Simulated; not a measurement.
# Cs3Tl3As2, r2SCAN with spin-orbit coupling: a self-consistent calculation at fixed positions

Program: an electronic-structure code (development build), plane waves with its own PAW datasets. The cell is a known structure type with other elements put in, then strained and with its atoms displaced. It was generated, and needn't be a real material.

## Input

Lengths are in Å, energies in eV and positions fractional. Keys for the starting density, mixing and convergence are left out.

```yaml
crystal:
  lattice:
    - [3.08435, 5.64563, -0.034783]
    - [-3.312235, 5.7772, -0.176802]
    - [-3.067541, 1.824451, 7.428797]
  atoms:
    - { symbol: Cs, position: [0.537481, 0.941326, 0.534582] }
    - { symbol: Tl, position: [0.490968, 0.535921, 0.001554] }
    - { symbol: Tl, position: [0.977041, 0.506586, 0.009815] }
    - { symbol: Tl, position: [0.51459, 0.97317, 0.9852] }
    - { symbol: Cs, position: [0.093724, 0.804946, 0.288179] }
    - { symbol: Cs, position: [0.86923, 0.210721, 0.70577] }
    - { symbol: As, position: [0.765732, 0.497458, 0.266382] }
    - { symbol: As, position: [0.236725, 0.532258, 0.715764] }
kpoints:
  mp_grid: { grid: [4, 4, 3], shift: [0.5, 0.5, 0.0] }
magnetization:
  noncollinear: true
  spin_orbit: true
scf:
  occupations: { method: fermi_dirac }
hamiltonian:
  pseudopotentials: { kind: paw_fr }
  xc: r2scan
basis:
  ecutwfc: 500
```

## Result

- Free energy: -61019.2256 eV per cell, -7627.4032 eV per atom (its zero depends on the PAW datasets)
- Energy extrapolated to zero smearing: -61019.1047 eV per cell
- Valence electrons: 96
- k-points at the start of the run: 24
- Spin: spinor wavefunctions, with every site's spin moment under 0.01 μB

Electrons near each atom are the smooth valence density's integral over a sphere (radii in Å: Cs 1.40, Tl 1.40, As 1.40). The spheres may overlap, only waves up to 11 Å⁻¹ are summed, and the values aren't ionic charges.

| Atom | Electrons |
|---|---|
| Cs 1 | 6.69 |
| Tl 2 | 11.39 |
| Tl 3 | 11.42 |
| Tl 4 | 11.40 |
| Cs 5 | 6.71 |
| Cs 6 | 6.72 |
| As 7 | 14.15 |
| As 8 | 13.89 |

Long-wave Fourier components of the smooth valence density, as its integral over the cell times exp(-iG·r), in electrons:

| h k l | d, Å | Re | Im |
|---|---|---|---|
| 0 0 1 | 7.526 | 19.4 | 1.57 |
| 1 1 0 | 5.580 | -5.84 | -3.86 |
| 0 1 1 | 5.427 | -4.76 | 4.98 |
| 1 0 0 | 5.353 | -4.72 | 4.30 |
| 0 1 0 | 5.186 | -26.8 | 8.81 |
| 1 1 1 | 5.019 | -26.4 | -2.94 |
| 1 0 -1 | 4.894 | -25.1 | 5.18 |
| 1 1 -1 | 4.088 | 11.6 | -5.11 |
| 1 0 1 | 3.972 | 10.4 | -1.72 |
| 0 1 2 | 3.891 | 12.0 | 6.81 |
| 0 0 2 | 3.763 | -0.11 | -4.08 |
| 0 1 -1 | 3.634 | -13.6 | -0.38 |
| 1 1 2 | 3.479 | -12.5 | -3.04 |
| 1 0 -2 | 3.452 | -13.9 | 1.71 |

A later search on this cell and these settings reached a state 1.4 meV per atom lower, so the state above isn't the ground state.
